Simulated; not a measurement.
# Y2Ge2Ti2AgNMn3, a composed functional: a self-consistent calculation at fixed positions

Program: an electronic-structure code (development build), plane waves with its own PAW datasets. The cell is a stack of two films. It was generated, and needn't be a real material.

## Input

Lengths are in Å, energies in eV and positions fractional. Keys for the starting density, mixing and convergence are left out.

```yaml
crystal:
  lattice:
    - [3.938389, -0.048079, -0.036501]
    - [0.048079, -4.084401, -0.049769]
    - [-0.108111, 0.147409, 11.650718]
  atoms:
    - { symbol: "Y", position: [0.809418, 0.823435, 0.336712] }
    - { symbol: "Y", position: [0.359951, 0.301866, 0.141372] }
    - { symbol: Ge, position: [0.789384, 0.813743, 0.096021] }
    - { symbol: Ge, position: [0.323065, 0.301975, 0.407605] }
    - { symbol: Ti, position: [0.858533, 0.318217, 0.567528] }
    - { symbol: Ti, position: [0.290574, 0.832452, 0.562678] }
    - { symbol: Ag, position: [0.123226, 0.143724, 0.749594] }
    - { symbol: "N", position: [0.544473, 0.689612, 0.924101] }
    - { symbol: Mn, position: [0.114859, 0.654803, 0.91017] }
    - { symbol: Mn, position: [0.584196, 0.6522, 0.745088] }
    - { symbol: Mn, position: [0.595949, 0.163545, 0.920165] }
kpoints:
  mp_grid: { grid: [5, 5, 2], shift: [0.0, 0.0, 0.5] }
magnetization:
  spin_polarized: false
scf:
  occupations: { method: fermi_dirac }
  lower_state_search: "off"
hamiltonian:
  pseudopotentials: { kind: paw }
  xc: { exchange: { slater: 0.67, pbe: 0.33 }, correlation: lyp }
basis:
  ecutwfc: 420
```

## Result

- Free energy: -40203.2375 eV per cell, -3654.8398 eV per atom (its zero depends on the PAW datasets)
- Energy extrapolated to zero smearing: -40202.9829 eV per cell
- Valence electrons: 143
- k-points at the start of the run: 25
- Spin: not polarised

Electrons near each atom are the smooth valence density's integral over a sphere (radii in Å: Y 1.40, Ge 1.40, Ti 1.40, Ag 1.40, N 1.02, Mn 1.40). The spheres may overlap, only waves up to 11 Å⁻¹ are summed, and the values aren't ionic charges.

| Atom | Electrons |
|---|---|
| Y 1 | 8.97 |
| Y 2 | 9.04 |
| Ge 3 | 13.20 |
| Ge 4 | 13.22 |
| Ti 5 | 11.03 |
| Ti 6 | 11.02 |
| Ag 7 | 18.32 |
| N 8 | 5.03 |
| Mn 9 | 15.17 |
| Mn 10 | 14.49 |
| Mn 11 | 14.71 |

Long-wave Fourier components of the smooth valence density, as its integral over the cell times exp(-iG·r), in electrons:

| h k l | d, Å | Re | Im |
|---|---|---|---|
| 0 0 1 | 11.647 | 8.75 | 27.2 |
| 0 0 2 | 5.823 | 2.96 | 10.2 |
| 0 1 0 | 4.083 | 2.72 | 0.34 |
| 1 0 0 | 3.937 | -5.13 | -4.17 |
| 0 1 -1 | 3.882 | 1.19 | 12.7 |
| 0 0 3 | 3.882 | -4.77 | -7.92 |
| 0 1 1 | 3.824 | 1.92 | 12.0 |
| 1 0 -1 | 3.750 | -11.6 | 9.71 |
| 1 0 1 | 3.709 | 2.48 | 14.3 |
| 0 1 -2 | 3.382 | -7.20 | 5.01 |
| 0 1 2 | 3.305 | 2.31 | -3.87 |
| 1 0 -2 | 3.289 | -11.2 | 7.22 |
| 1 0 2 | 3.235 | 5.96 | -4.09 |
| 0 0 4 | 2.912 | -11.6 | 6.08 |

This state isn't known to be the ground state.
